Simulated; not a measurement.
# Sc3AuBi2, r2SCAN: a self-consistent calculation at fixed positions

Program: an electronic-structure code (development build), plane waves with its own PAW datasets. The cell is a known structure type with other elements put in, then strained and with its atoms displaced. It was generated, and needn't be a real material.

## Input

Lengths are in Å, energies in eV and positions fractional. Keys for the starting density, mixing and convergence are left out.

```yaml
crystal:
  lattice:
    - [4.839755, 0.097336, 0.001457]
    - [-2.335582, 4.056305, -0.013991]
    - [0.002306, -0.024245, 7.844827]
  atoms:
    - { symbol: Sc, position: [0.31138, 0.690405, 0.659853] }
    - { symbol: Sc, position: [0.603238, 0.294912, 0.336125] }
    - { symbol: Sc, position: [0.007231, 0.056454, 0.518083] }
    - { symbol: Au, position: [0.977522, 0.02885, 0.023869] }
    - { symbol: Bi, position: [0.390155, 0.678091, 0.235639] }
    - { symbol: Bi, position: [0.682308, 0.350873, 0.737323] }
kpoints:
  mp_grid: { grid: [4, 5, 3], shift: [0.5, 0.5, 0.5] }
magnetization:
  spin_polarized: false
scf:
  occupations: { method: fermi_dirac }
  lower_state_search: "off"
hamiltonian:
  pseudopotentials: { kind: paw }
  xc: r2scan
basis:
  ecutwfc: 500
```

## Result

- Free energy: -44406.7643 eV per cell, -7401.1274 eV per atom (its zero depends on the PAW datasets)
- Energy extrapolated to zero smearing: -44406.6633 eV per cell
- Valence electrons: 82
- k-points at the start of the run: 30
- Spin: not polarised

Electrons near each atom are the smooth valence density's integral over a sphere (radii in Å: Sc 1.40, Au 1.40, Bi 1.40). The spheres may overlap, only waves up to 11 Å⁻¹ are summed, and the values aren't ionic charges.

| Atom | Electrons |
|---|---|
| Sc 1 | 9.65 |
| Sc 2 | 9.69 |
| Sc 3 | 9.58 |
| Au 4 | 17.69 |
| Bi 5 | 13.06 |
| Bi 6 | 13.07 |

Long-wave Fourier components of the smooth valence density, as its integral over the cell times exp(-iG·r), in electrons:

| h k l | d, Å | Re | Im |
|---|---|---|---|
| 0 0 1 | 7.845 | -2.75 | -1.62 |
| 1 0 0 | 4.243 | 0.59 | 2.02 |
| 0 1 0 | 4.102 | 5.94 | -4.67 |
| 1 -1 0 | 4.095 | 5.20 | 6.08 |
| 0 0 2 | 3.922 | -5.34 | -9.56 |
| 1 0 -1 | 3.736 | 15.7 | -2.61 |
| 1 0 1 | 3.728 | 5.37 | 7.45 |
| 0 1 -1 | 3.645 | 4.61 | 4.69 |
| 1 -1 1 | 3.635 | 18.2 | -1.46 |
| 0 1 1 | 3.626 | 13.5 | -1.79 |
| 1 -1 -1 | 3.624 | 2.46 | 10.1 |
| 1 0 -2 | 2.884 | 36.6 | 5.32 |
| 1 0 2 | 2.876 | 20.9 | -5.60 |
| 0 1 -2 | 2.844 | 15.9 | -1.58 |

This state isn't known to be the ground state.
